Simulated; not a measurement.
# LaO6Ba2Mn, r2SCAN +U: a self-consistent calculation at fixed positions

Program: an electronic-structure code (development build), plane waves with its own PAW datasets. The cell is a known structure type with other elements put in, at an estimated volume. It was generated, and needn't be a real material.

## Input

Lengths are in Å, energies in eV and positions fractional. Keys for the starting density, mixing and convergence are left out.

```yaml
crystal:
  lattice:
    - [2.973751, 3.024485, 4.247007]
    - [2.976905, -3.00375, 4.247007]
    - [5.99958, 0.0, 0.0]
  atoms:
    - { symbol: La, position: [0.5, 0.5, 0.0] }
    - { symbol: O, position: [0.207, 0.749, 0.296] }
    - { symbol: O, position: [0.793, 0.251, 0.704] }
    - { symbol: O, position: [0.803, 0.247, 0.236] }
    - { symbol: O, position: [0.197, 0.753, 0.764] }
    - { symbol: Ba, position: [0.752, 0.74, 0.258] }
    - { symbol: Ba, position: [0.248, 0.26, 0.742] }
    - { symbol: Mn, position: [0.0, 0.0, 0.5] }
    - { symbol: O, position: [0.262, 0.188, 0.278] }
    - { symbol: O, position: [0.738, 0.812, 0.722] }
kpoints:
  mp_grid: { grid: [4, 4, 4], shift: [0.5, 0.5, 0.5] }
magnetization:
  spin_polarized: true
scf:
  occupations: { method: fermi_dirac }
hamiltonian:
  pseudopotentials: { kind: paw }
  xc: r2scan
  hubbard:
    projectors: all-electron-ortho-atomic
    sites: [{ species: Mn, l: d, u_eff: 1.82 }]
    double_counting: amf
basis:
  ecutwfc: 500
```

## Result

- Free energy: -25521.1101 eV per cell, -2552.1110 eV per atom (its zero depends on the PAW datasets)
- Energy extrapolated to zero smearing: -25521.0266 eV per cell
- Valence electrons: 82
- k-points at the start of the run: 32
- Spin: collinear
- Total spin moment of the cell: about 3.9 μB

Electrons near each atom are the smooth valence density's integral over a sphere (radii in Å: La 1.40, O 0.95, Ba 1.40, Mn 1.40). The spheres may overlap, only waves up to 11 Å⁻¹ are summed, and the values aren't ionic charges. The spin moments are the program's own, from other spheres that don't overlap.

| Atom | Electrons | Spin moment, μB |
|---|---|---|
| La 1 | 8.46 | 0.00 |
| O 2 | 5.66 | 0.18 |
| O 3 | 5.66 | 0.18 |
| O 4 | 5.65 | 0.18 |
| O 5 | 5.65 | 0.18 |
| Ba 6 | 7.35 | 0.00 |
| Ba 7 | 7.35 | 0.00 |
| Mn 8 | 15.33 | 2.36 |
| O 9 | 5.65 | 0.20 |
| O 10 | 5.65 | 0.20 |

Eigenvalues of the Hubbard occupation matrices (spin up; spin down):

- Mn 8 3d: 0.41 0.41 0.99 0.99 0.99; 0.14 0.14 0.15 0.38 0.39

Long-wave Fourier components of the smooth valence density, as its integral over the cell times exp(-iG·r), in electrons:

| h k l | d, Å | Re | Im |
|---|---|---|---|
| 1 0 0 | 4.922 | 11.3 | 0.00 |
| 0 0 1 | 4.914 | -10.1 | 0.00 |
| 0 1 0 | 4.910 | 8.90 | 0.00 |
| 1 1 1 | 4.887 | -9.50 | 0.00 |
| 0 1 1 | 4.253 | -18.0 | 0.00 |
| 1 0 1 | 4.251 | -17.9 | 0.00 |
| 1 1 0 | 4.247 | 17.5 | 0.00 |
| 1 0 -1 | 3.014 | -12.6 | 0.00 |
| 1 -1 0 | 3.014 | 11.9 | 0.00 |
| 0 1 -1 | 3.008 | -13.0 | 0.00 |
| 2 1 1 | 3.001 | -13.0 | 0.00 |
| 1 1 2 | 3.000 | 12.4 | 0.00 |
| 1 2 1 | 2.997 | -12.9 | 0.00 |
| 1 -1 -1 | 2.571 | -2.88 | 0.00 |

This state isn't known to be the ground state.
